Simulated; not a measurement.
# Be2O2, a composed functional: a self-consistent calculation at fixed positions

Program: an electronic-structure code (development build), plane waves with its own PAW datasets. The cell matches entry 9015805 of the Crystallography Open Database, at 0.997 times its volume per atom.

## Input

Lengths are in Å, energies in eV and positions fractional. Keys for the starting density, mixing and convergence are left out.

```yaml
crystal:
  lattice:
    - [2.67965777, 0.0, 0.0]
    - [-1.33982889, 2.32064856, 0.0]
    - [0.0, 0.0, 4.34788834]
  atoms:
    - { symbol: Be, position: [0.33333, 0.66667, 0.0] }
    - { symbol: Be, position: [0.66666, 0.33333, 0.5] }
    - { symbol: O, position: [0.33333, 0.66667, 0.3799] }
    - { symbol: O, position: [0.66666, 0.33333, 0.8799] }
kpoints:
  mp_grid: { grid: [8, 8, 4], shift: [0.0, 0.0, 0.0] }
magnetization:
  spin_polarized: false
scf:
  occupations: { method: fermi_dirac }
  lower_state_search: "off"
hamiltonian:
  pseudopotentials: { kind: paw }
  xc:
    exchange: { pbe: { weight: 1.0, kappa: 1.235, mu: 0.1665 } }
    correlation: lda
basis:
  ecutwfc: 420
```

## Result

- Free energy: -1339.5892 eV per cell, -334.8973 eV per atom (its zero depends on the PAW datasets)
- Energy extrapolated to zero smearing: -1339.5892 eV per cell
- Valence electrons: 16
- k-points at the start of the run: 30
- Spin: not polarised

Electrons near each atom are the smooth valence density's integral over a sphere (radii in Å: Be 1.31, O 0.95). The spheres may overlap, only waves up to 11 Å⁻¹ are summed, and the values aren't ionic charges.

| Atom | Electrons |
|---|---|
| Be 1 | 4.58 |
| Be 2 | 4.58 |
| O 3 | 5.99 |
| O 4 | 5.99 |

Long-wave Fourier components of the smooth valence density, as its integral over the cell times exp(-iG·r), in electrons:

| h k l | d, Å | Re | Im |
|---|---|---|---|
| 0 1 0 | 2.321 | -4.00 | 0.00 |
| 1 0 0 | 2.321 | -4.00 | 0.00 |
| 1 -1 0 | 2.321 | -4.00 | 0.00 |
| 0 0 2 | 2.174 | 0.80 | 6.98 |
| 0 1 1 | 2.047 | 3.84 | -3.84 |
| 0 1 -1 | 2.047 | -3.84 | -3.84 |
| 1 0 1 | 2.047 | -3.84 | 3.84 |
| 1 0 -1 | 2.047 | 3.84 | 3.84 |
| 1 -1 1 | 2.047 | 3.84 | -3.84 |
| 1 -1 -1 | 2.047 | -3.84 | -3.84 |
| 0 1 2 | 1.587 | -0.13 | -2.06 |
| 0 1 -2 | 1.587 | -0.13 | 2.06 |
| 1 0 2 | 1.587 | -0.13 | -2.06 |
| 1 0 -2 | 1.587 | -0.13 | 2.06 |

This state isn't known to be the ground state.
